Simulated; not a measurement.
# In3Ce3Rh3, r2SCAN: a self-consistent calculation at fixed positions

Program: an electronic-structure code (development build), plane waves with its own PAW datasets. The cell is a known structure type with other elements put in, then strained and with its atoms displaced. It was generated, and needn't be a real material.

## Input

Lengths are in Å, energies in eV and positions fractional. Keys for the starting density, mixing and convergence are left out.

```yaml
crystal:
  lattice:
    - [3.913896, 6.655544, 0.079007]
    - [-3.68622, 6.524095, 0.021605]
    - [0.029947, 0.030305, 3.964854]
  atoms:
    - { symbol: In, position: [0.237698, 0.753519, 0.548745] }
    - { symbol: In, position: [0.743971, 0.999598, 0.508007] }
    - { symbol: In, position: [0.998307, 0.254971, 0.522082] }
    - { symbol: Ce, position: [0.571566, 0.419669, 0.993935] }
    - { symbol: Ce, position: [0.429564, 0.965757, 0.006005] }
    - { symbol: Ce, position: [0.024888, 0.557687, 0.979008] }
    - { symbol: Rh, position: [0.327475, 0.323276, 0.487221] }
    - { symbol: Rh, position: [0.661657, 0.664201, 0.495071] }
    - { symbol: Rh, position: [0.984489, 0.013126, 0.981888] }
kpoints:
  mp_grid: { grid: [3, 3, 5], shift: [0.5, 0.0, 0.0] }
magnetization:
  spin_polarized: false
scf:
  occupations: { method: cold, width: 0.0463 }
  lower_state_search: standard
hamiltonian:
  pseudopotentials: { kind: paw }
  xc: r2scan
basis:
  ecutwfc: 500
```

## Result

- Free energy: -55856.7250 eV per cell, -6206.3028 eV per atom (its zero depends on the PAW datasets)
- Energy extrapolated to zero smearing: -55856.7249 eV per cell
- Valence electrons: 126
- k-points at the start of the run: 23
- Spin: not polarised

Electrons near each atom are the smooth valence density's integral over a sphere (radii in Å: In 1.40, Ce 1.40, Rh 1.40). The spheres may overlap, only waves up to 11 Å⁻¹ are summed, and the values aren't ionic charges.

| Atom | Electrons |
|---|---|
| In 1 | 11.66 |
| In 2 | 11.61 |
| In 3 | 11.67 |
| Ce 4 | 9.34 |
| Ce 5 | 9.35 |
| Ce 6 | 9.36 |
| Rh 7 | 16.33 |
| Rh 8 | 16.33 |
| Rh 9 | 16.36 |

Long-wave Fourier components of the smooth valence density, as its integral over the cell times exp(-iG·r), in electrons:

| h k l | d, Å | Re | Im |
|---|---|---|---|
| 1 0 0 | 6.681 | 4.05 | -0.33 |
| 1 1 0 | 6.586 | 3.70 | -0.91 |
| 0 1 0 | 6.485 | 3.93 | -1.01 |
| 0 0 1 | 3.964 | -20.6 | 5.52 |
| 2 1 0 | 3.859 | 22.1 | -2.49 |
| 1 -1 0 | 3.798 | 19.4 | 11.6 |
| 1 2 0 | 3.746 | 22.6 | 7.53 |
| 1 0 1 | 3.440 | 11.9 | 4.33 |
| 1 1 1 | 3.419 | 13.7 | 4.59 |
| 0 1 -1 | 3.390 | 12.2 | -1.20 |
| 1 0 -1 | 3.379 | 9.09 | -3.79 |
| 0 1 1 | 3.374 | 8.41 | 1.51 |
| 1 1 -1 | 3.374 | 12.6 | -4.06 |
| 2 0 0 | 3.340 | 3.41 | -1.96 |

This state isn't known to be the ground state.
